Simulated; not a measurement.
# Cs4Si2Au4, LDA: a self-consistent calculation at fixed positions

Program: an electronic-structure code (development build), plane waves with its own PAW datasets. The cell is a known structure type with other elements put in, then strained and with its atoms displaced. It was generated, and needn't be a real material.

## Input

Lengths are in Å, energies in eV and positions fractional. Keys for the starting density, mixing and convergence are left out.

```yaml
crystal:
  lattice:
    - [0.002488, 0.030304, 6.257112]
    - [7.122769, -3.675192, 3.113144]
    - [7.147091, 3.725948, -3.107472]
  atoms:
    - { symbol: Cs, position: [0.331669, 0.016238, 0.697503] }
    - { symbol: Cs, position: [0.66565, 0.982872, 0.31206] }
    - { symbol: Cs, position: [0.168353, 0.69361, 0.01287] }
    - { symbol: Cs, position: [0.83397, 0.315672, 0.98663] }
    - { symbol: Si, position: [0.253047, 0.494311, 0.50758] }
    - { symbol: Si, position: [0.737363, 0.505502, 0.496291] }
    - { symbol: Au, position: [0.326982, 0.753001, 0.423328] }
    - { symbol: Au, position: [0.65743, 0.261429, 0.561552] }
    - { symbol: Au, position: [0.150062, 0.421067, 0.746746] }
    - { symbol: Au, position: [0.840389, 0.570414, 0.259679] }
kpoints:
  mp_grid: { grid: [4, 3, 3], shift: [0.5, 0.5, 0.0] }
magnetization:
  spin_polarized: false
scf:
  occupations: { method: gaussian, width: 0.0185 }
  lower_state_search: "off"
hamiltonian:
  pseudopotentials: { kind: paw }
  xc: lda
basis:
  ecutwfc: 420
```

## Result

- Free energy: -74696.9980 eV per cell, -7469.6998 eV per atom (its zero depends on the PAW datasets)
- Energy extrapolated to zero smearing: -74696.9975 eV per cell
- Valence electrons: 120
- k-points at the start of the run: 18
- Spin: not polarised

Electrons near each atom are the smooth valence density's integral over a sphere (radii in Å: Cs 1.40, Si 1.40, Au 1.40). The spheres may overlap, only waves up to 11 Å⁻¹ are summed, and the values aren't ionic charges.

| Atom | Electrons |
|---|---|
| Cs 1 | 6.69 |
| Cs 2 | 6.69 |
| Cs 3 | 6.68 |
| Cs 4 | 6.68 |
| Si 5 | 3.91 |
| Si 6 | 4.09 |
| Au 7 | 18.01 |
| Au 8 | 18.06 |
| Au 9 | 18.03 |
| Au 10 | 18.03 |

Long-wave Fourier components of the smooth valence density, as its integral over the cell times exp(-iG·r), in electrons:

| h k l | d, Å | Re | Im |
|---|---|---|---|
| 0 1 1 | 7.135 | 31.0 | 0.28 |
| 0 0 1 | 6.610 | -29.7 | -1.22 |
| 0 1 0 | 6.572 | -29.0 | -0.60 |
| 1 1 0 | 5.732 | 0.50 | -1.92 |
| 1 0 -1 | 5.729 | -1.61 | -1.73 |
| 1 0 0 | 4.809 | 1.46 | -0.34 |
| 1 1 -1 | 4.763 | -2.15 | 1.56 |
| 0 1 2 | 4.019 | -11.3 | -0.85 |
| 1 1 1 | 3.998 | -26.3 | -2.31 |
| 0 2 1 | 3.993 | -10.9 | -1.40 |
| 1 -1 -1 | 3.978 | 28.3 | 0.97 |
| 1 0 -2 | 3.969 | -27.6 | 0.85 |
| 1 2 0 | 3.954 | 26.7 | 2.32 |
| 1 2 1 | 3.788 | -1.38 | 0.37 |

This state isn't known to be the ground state.
